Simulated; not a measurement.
# GeRhSe, PBE: a self-consistent calculation at fixed positions

Program: an electronic-structure code (development build), plane waves with its own PAW datasets. The system is an isolated atom, molecule or cluster in a periodic box.

## Input

Lengths are in Å, energies in eV and positions fractional. Keys for the starting density, mixing and convergence are left out.

```yaml
crystal:
  lattice:
    - [13.160402, 0.0, 0.0]
    - [0.0, 13.160402, 0.0]
    - [0.0, 0.0, 13.160402]
  atoms:
    - { symbol: Ge, position: [0.5, 0.5, 0.5] }
    - { symbol: Rh, position: [0.396371716, 0.268155815, 0.542514257] }
    - { symbol: Se, position: [0.4421904, 0.294790465, 0.374050475] }
kpoints:
  mp_grid: { grid: [1, 1, 1], shift: [0.0, 0.0, 0.0] }
magnetization:
  spin_polarized: false
scf:
  occupations: { method: fermi_dirac, width: 0.0104 }
  lower_state_search: "off"
hamiltonian:
  pseudopotentials: { kind: paw }
  xc: pbe
basis:
  ecutwfc: 420
```

## Result

- Free energy: -16160.2377 eV per cell, -5386.7459 eV per atom (its zero depends on the PAW datasets)
- Energy extrapolated to zero smearing: -16160.2305 eV per cell
- Valence electrons: 47
- k-points at the start of the run: 1
- Spin: not polarised

Electrons near each atom are the smooth valence density's integral over a sphere (radii in Å: Ge 1.40, Rh 1.40, Se 1.40). The spheres may overlap, only waves up to 11 Å⁻¹ are summed, and the values aren't ionic charges.

| Atom | Electrons |
|---|---|
| Ge 1 | 12.23 |
| Rh 2 | 15.88 |
| Se 3 | 14.80 |

Long-wave Fourier components of the smooth valence density, as its integral over the cell times exp(-iG·r), in electrons:

| h k l | d, Å | Re | Im |
|---|---|---|---|
| 0 0 1 | 13.160 | -40.6 | -6.93 |
| 0 1 0 | 13.160 | -19.8 | -31.6 |
| 1 0 0 | 13.160 | -41.4 | -15.6 |
| 0 1 1 | 9.306 | 11.6 | 28.4 |
| 0 1 -1 | 9.306 | 24.3 | 23.3 |
| 1 0 1 | 9.306 | 34.3 | 20.1 |
| 1 0 -1 | 9.306 | 37.0 | 6.37 |
| 1 1 0 | 9.306 | 3.75 | 29.2 |
| 1 -1 0 | 9.306 | 33.5 | -23.8 |
| 1 1 1 | 7.598 | 2.81 | -24.8 |
| 1 1 -1 | 7.598 | -11.4 | -22.5 |
| 1 -1 1 | 7.598 | -35.2 | 15.7 |
| 1 -1 -1 | 7.598 | -24.1 | 22.9 |
| 0 0 2 | 6.580 | 25.7 | 6.97 |

This state isn't known to be the ground state.
